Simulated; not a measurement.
# Si4Lu4Rh4, a composed functional: a self-consistent calculation at fixed positions

Program: an electronic-structure code (development build), plane waves with its own PAW datasets. The cell is a known structure type with other elements put in, at an estimated volume. It was generated, and needn't be a real material.

## Input

Lengths are in Å, energies in eV and positions fractional. Keys for the starting density, mixing and convergence are left out.

```yaml
crystal:
  lattice:
    - [6.79852563, 0.0, 0.0]
    - [0.0, 4.00158266, 0.0]
    - [0.0, 0.0, 7.79384882]
  atoms:
    - { symbol: Si, position: [0.7788, 0.25, 0.6345] }
    - { symbol: Si, position: [0.7212, 0.75, 0.1345] }
    - { symbol: Si, position: [0.2788, 0.25, 0.8655] }
    - { symbol: Si, position: [0.2212, 0.75, 0.3655] }
    - { symbol: Lu, position: [0.0263, 0.25, 0.1728] }
    - { symbol: Lu, position: [0.4737, 0.75, 0.6728] }
    - { symbol: Lu, position: [0.5263, 0.25, 0.3272] }
    - { symbol: Lu, position: [0.9737, 0.75, 0.8272] }
    - { symbol: Rh, position: [0.1473, 0.25, 0.5659] }
    - { symbol: Rh, position: [0.3527, 0.75, 0.0659] }
    - { symbol: Rh, position: [0.6473, 0.25, 0.9341] }
    - { symbol: Rh, position: [0.8527, 0.75, 0.4341] }
kpoints:
  mp_grid: { grid: [3, 5, 3], shift: [0.5, 0.0, 0.5] }
magnetization:
  spin_polarized: false
scf:
  occupations: { method: fermi_dirac, width: 0.0122 }
  lower_state_search: "off"
hamiltonian:
  pseudopotentials: { kind: paw }
  xc: { exchange: rpbe, correlation: vwn5 }
basis:
  ecutwfc: 420
```

## Result

- Free energy: -87781.5754 eV per cell, -7315.1313 eV per atom (its zero depends on the PAW datasets)
- Energy extrapolated to zero smearing: -87781.5742 eV per cell
- Valence electrons: 184
- k-points at the start of the run: 12
- Spin: not polarised

Electrons near each atom are the smooth valence density's integral over a sphere (radii in Å: Si 1.40, Lu 1.40, Rh 1.40). The spheres may overlap, only waves up to 11 Å⁻¹ are summed, and the values aren't ionic charges.

| Atom | Electrons |
|---|---|
| Si 1 | 3.63 |
| Si 2 | 3.63 |
| Si 3 | 3.63 |
| Si 4 | 3.63 |
| Lu 5 | 22.96 |
| Lu 6 | 22.96 |
| Lu 7 | 22.96 |
| Lu 8 | 22.96 |
| Rh 9 | 16.37 |
| Rh 10 | 16.37 |
| Rh 11 | 16.37 |
| Rh 12 | 16.37 |

Long-wave Fourier components of the smooth valence density, as its integral over the cell times exp(-iG·r), in electrons:

| h k l | d, Å | Re | Im |
|---|---|---|---|
| 1 0 1 | 5.123 | 6.55 | 0.00 |
| 1 0 -1 | 5.123 | 6.55 | 0.00 |
| 0 0 2 | 3.897 | -10.5 | 0.00 |
| 0 1 1 | 3.560 | -41.8 | 0.00 |
| 0 1 -1 | 3.560 | 41.8 | 0.00 |
| 2 0 0 | 3.399 | 50.6 | 0.00 |
| 1 0 2 | 3.381 | -31.9 | 0.00 |
| 1 0 -2 | 3.381 | 31.9 | 0.00 |
| 1 1 1 | 3.154 | 24.1 | 0.00 |
| 1 1 -1 | 3.154 | 24.1 | 0.00 |
| 1 -1 1 | 3.154 | -24.1 | 0.00 |
| 1 -1 -1 | 3.154 | -24.1 | 0.00 |
| 2 0 1 | 3.116 | -4.31 | 0.00 |
| 2 0 -1 | 3.116 | 4.31 | 0.00 |

This state isn't known to be the ground state.
